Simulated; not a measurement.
# ScB12, a composed functional: a self-consistent calculation at fixed positions

Program: an electronic-structure code (development build), plane waves with its own PAW datasets. The cell matches entry 1511397 of the Crystallography Open Database, at 1.033 times its volume per atom.

## Input

Lengths are in Å, energies in eV and positions fractional. Keys for the starting density, mixing and convergence are left out.

```yaml
crystal:
  lattice:
    - [0.0, 3.74174622, 3.74174622]
    - [3.74174622, 0.0, 3.74174622]
    - [3.74174622, 3.74174622, 0.0]
  atoms:
    - { symbol: Sc, position: [0.0, 0.0, 0.0] }
    - { symbol: B, position: [0.837, 0.5, 0.5] }
    - { symbol: B, position: [0.837, 0.5, 0.163] }
    - { symbol: B, position: [0.5, 0.837, 0.163] }
    - { symbol: B, position: [0.5, 0.837, 0.5] }
    - { symbol: B, position: [0.163, 0.5, 0.5] }
    - { symbol: B, position: [0.5, 0.163, 0.5] }
    - { symbol: B, position: [0.5, 0.163, 0.837] }
    - { symbol: B, position: [0.163, 0.5, 0.837] }
    - { symbol: B, position: [0.163, 0.837, 0.5] }
    - { symbol: B, position: [0.5, 0.5, 0.837] }
    - { symbol: B, position: [0.5, 0.5, 0.163] }
    - { symbol: B, position: [0.837, 0.163, 0.5] }
kpoints:
  mp_grid: { grid: [4, 4, 4], shift: [0.0, 0.0, 0.0] }
magnetization:
  spin_polarized: false
scf:
  occupations: { method: fermi_dirac }
  lower_state_search: "off"
hamiltonian:
  pseudopotentials: { kind: paw }
  xc: { exchange: { b88: 0.23, rpbe: 0.77 }, correlation: lyp }
basis:
  ecutwfc: 420
```

## Result

- Free energy: -4024.2111 eV per cell, -309.5547 eV per atom (its zero depends on the PAW datasets)
- Energy extrapolated to zero smearing: -4024.1604 eV per cell
- Valence electrons: 47
- k-points at the start of the run: 8
- Spin: not polarised

Electrons near each atom are the smooth valence density's integral over a sphere (radii in Å: Sc 1.40, B 1.15). The spheres may overlap, only waves up to 11 Å⁻¹ are summed, and the values aren't ionic charges.

| Atom | Electrons |
|---|---|
| Sc 1 | 9.50 |
| B 2 | 3.45 |
| B 3 | 3.45 |
| B 4 | 3.45 |
| B 5 | 3.45 |
| B 6 | 3.45 |
| B 7 | 3.45 |
| B 8 | 3.45 |
| B 9 | 3.45 |
| B 10 | 3.45 |
| B 11 | 3.45 |
| B 12 | 3.45 |
| B 13 | 3.45 |

Long-wave Fourier components of the smooth valence density, as its integral over the cell times exp(-iG·r), in electrons:

| h k l | d, Å | Re | Im |
|---|---|---|---|
| 0 0 1 | 4.321 | 2.07 | 0.00 |
| 0 1 0 | 4.321 | 2.07 | 0.00 |
| 1 0 0 | 4.321 | 2.07 | 0.00 |
| 1 1 1 | 4.321 | 2.07 | 0.00 |
| 0 1 1 | 3.742 | 6.99 | 0.00 |
| 1 0 1 | 3.742 | 6.99 | 0.00 |
| 1 1 0 | 3.742 | 6.99 | 0.00 |
| 0 1 -1 | 2.646 | 1.99 | 0.00 |
| 1 0 -1 | 2.646 | 1.99 | 0.00 |
| 1 1 2 | 2.646 | 1.99 | 0.00 |
| 1 2 1 | 2.646 | 1.99 | 0.00 |
| 1 -1 0 | 2.646 | 1.99 | 0.00 |
| 2 1 1 | 2.646 | 1.99 | 0.00 |
| 0 1 2 | 2.256 | 7.15 | 0.00 |

This state isn't known to be the ground state.
